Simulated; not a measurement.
# SmCu5, PBE: a self-consistent calculation at fixed positions

Program: an electronic-structure code (development build), plane waves with its own PAW datasets. The cell matches entry 1524505 of the Crystallography Open Database, at 0.971 times its volume per atom.

## Input

Lengths are in Å, energies in eV and positions fractional. Keys for the starting density, mixing and convergence are left out.

```yaml
crystal:
  lattice:
    - [5.02449501, 0.0, 0.0]
    - [-2.51224751, 4.35133745, 0.0]
    - [0.0, 0.0, 4.0590077]
  atoms:
    - { symbol: Sm, position: [0.0, 0.0, 0.0], spin: 5.0 }
    - { symbol: Cu, position: [0.3333, 0.6667, 0.0], spin: 1.0 }
    - { symbol: Cu, position: [0.6666, 0.3333, 0.0], spin: 1.0 }
    - { symbol: Cu, position: [0.5, 0.0, 0.5], spin: 1.0 }
    - { symbol: Cu, position: [0.5, 0.5, 0.5], spin: 1.0 }
    - { symbol: Cu, position: [0.0, 0.5, 0.5], spin: 1.0 }
kpoints:
  mp_grid: { grid: [4, 4, 5], shift: [0.0, 0.0, 0.5] }
magnetization:
  spin_polarized: true
scf:
  occupations: { method: fermi_dirac }
hamiltonian:
  pseudopotentials: { kind: paw }
  xc: pbe
basis:
  ecutwfc: 420
```

## Result

- Free energy: -41371.1639 eV per cell, -6895.1940 eV per atom (its zero depends on the PAW datasets)
- Energy extrapolated to zero smearing: -41371.0075 eV per cell
- Valence electrons: 111
- k-points at the start of the run: 42 (the crystal's symmetry wasn't imposed)
- Spin: collinear
- Total spin moment of the cell: about 6.2 μB

Electrons near each atom are the smooth valence density's integral over a sphere (radii in Å: Sm 1.40, Cu 1.40). The spheres may overlap, only waves up to 11 Å⁻¹ are summed, and the values aren't ionic charges. The spin moments are the program's own, from other spheres that don't overlap.

| Atom | Electrons | Spin moment, μB |
|---|---|---|
| Sm 1 | 13.81 | 5.55 |
| Cu 2 | 18.77 | 0.02 |
| Cu 3 | 18.77 | 0.02 |
| Cu 4 | 18.84 | 0.04 |
| Cu 5 | 18.84 | 0.04 |
| Cu 6 | 18.84 | 0.04 |

Long-wave Fourier components of the smooth valence density, as its integral over the cell times exp(-iG·r), in electrons:

| h k l | d, Å | Re | Im |
|---|---|---|---|
| 1 -1 0 | 4.351 | -21.6 | -0.01 |
| 1 0 0 | 4.351 | -21.6 | -0.01 |
| 0 1 0 | 4.351 | -21.6 | 0.00 |
| 0 0 1 | 4.059 | -5.13 | 0.00 |
| 1 -1 1 | 2.968 | 8.66 | 0.00 |
| 1 -1 -1 | 2.968 | 8.66 | 0.00 |
| 1 0 1 | 2.968 | 8.66 | 0.00 |
| 1 0 -1 | 2.968 | 8.66 | 0.00 |
| 0 1 1 | 2.968 | 8.67 | 0.00 |
| 0 1 -1 | 2.968 | 8.67 | 0.00 |
| 2 -1 0 | 2.512 | 20.4 | 0.02 |
| 1 -2 0 | 2.512 | 20.4 | 0.01 |
| 1 1 0 | 2.512 | 20.4 | 0.01 |
| 2 -2 0 | 2.176 | 30.1 | -0.01 |

This state isn't known to be the ground state. An open f shell has many self-consistent states, and a run often ends in a higher one.
